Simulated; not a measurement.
# Ba2Cd, r2SCAN: a self-consistent calculation at fixed positions

Program: an electronic-structure code (development build), plane waves with its own PAW datasets. The cell is a crystal's, with a point defect. It was generated, and needn't be a real material.

## Input

Lengths are in Å, energies in eV and positions fractional. Keys for the starting density, mixing and convergence are left out.

```yaml
crystal:
  lattice:
    - [0.085163, 4.215254, -0.06088]
    - [4.415211, 0.085163, 0.020338]
    - [2.214006, 2.258516, -7.82244]
  atoms:
    - { symbol: Ba, position: [0.009565, 0.95963, 0.025299] }
    - { symbol: Ba, position: [0.393304, 0.297759, 0.247664] }
    - { symbol: Cd, position: [0.63467, 0.724636, 0.70681] }
kpoints:
  mp_grid: { grid: [5, 4, 3], shift: [0.5, 0.0, 0.0] }
magnetization:
  spin_polarized: false
scf:
  occupations: { method: fermi_dirac }
  lower_state_search: "off"
hamiltonian:
  pseudopotentials: { kind: paw }
  xc: r2scan
basis:
  ecutwfc: 500
```

## Result

- Free energy: -20195.8664 eV per cell, -6731.9555 eV per atom (its zero depends on the PAW datasets)
- Energy extrapolated to zero smearing: -20195.8066 eV per cell
- Valence electrons: 40
- k-points at the start of the run: 31
- Spin: not polarised

Electrons near each atom are the smooth valence density's integral over a sphere (radii in Å: Ba 1.40, Cd 1.40). The spheres may overlap, only waves up to 11 Å⁻¹ are summed, and the values aren't ionic charges.

| Atom | Electrons |
|---|---|
| Ba 1 | 7.44 |
| Ba 2 | 7.43 |
| Cd 3 | 18.58 |

Long-wave Fourier components of the smooth valence density, as its integral over the cell times exp(-iG·r), in electrons:

| h k l | d, Å | Re | Im |
|---|---|---|---|
| 0 0 1 | 7.800 | 3.25 | 8.48 |
| 0 1 0 | 4.257 | 1.12 | 12.2 |
| 0 1 1 | 4.235 | -14.5 | -4.75 |
| 1 0 1 | 4.096 | -6.85 | -10.5 |
| 1 0 0 | 4.037 | -9.41 | 8.41 |
| 0 0 2 | 3.900 | -13.5 | -9.76 |
| 0 1 -1 | 3.381 | 22.0 | -1.22 |
| 0 1 2 | 3.348 | 14.3 | -7.36 |
| 1 0 2 | 3.320 | 20.4 | -3.19 |
| 1 0 -1 | 3.228 | 18.7 | 3.55 |
| 1 1 1 | 3.109 | 19.4 | -4.14 |
| 1 -1 0 | 2.988 | 17.2 | 4.37 |
| 1 1 2 | 2.902 | 6.20 | 9.74 |
| 1 1 0 | 2.874 | -6.38 | -6.68 |

This state isn't known to be the ground state.
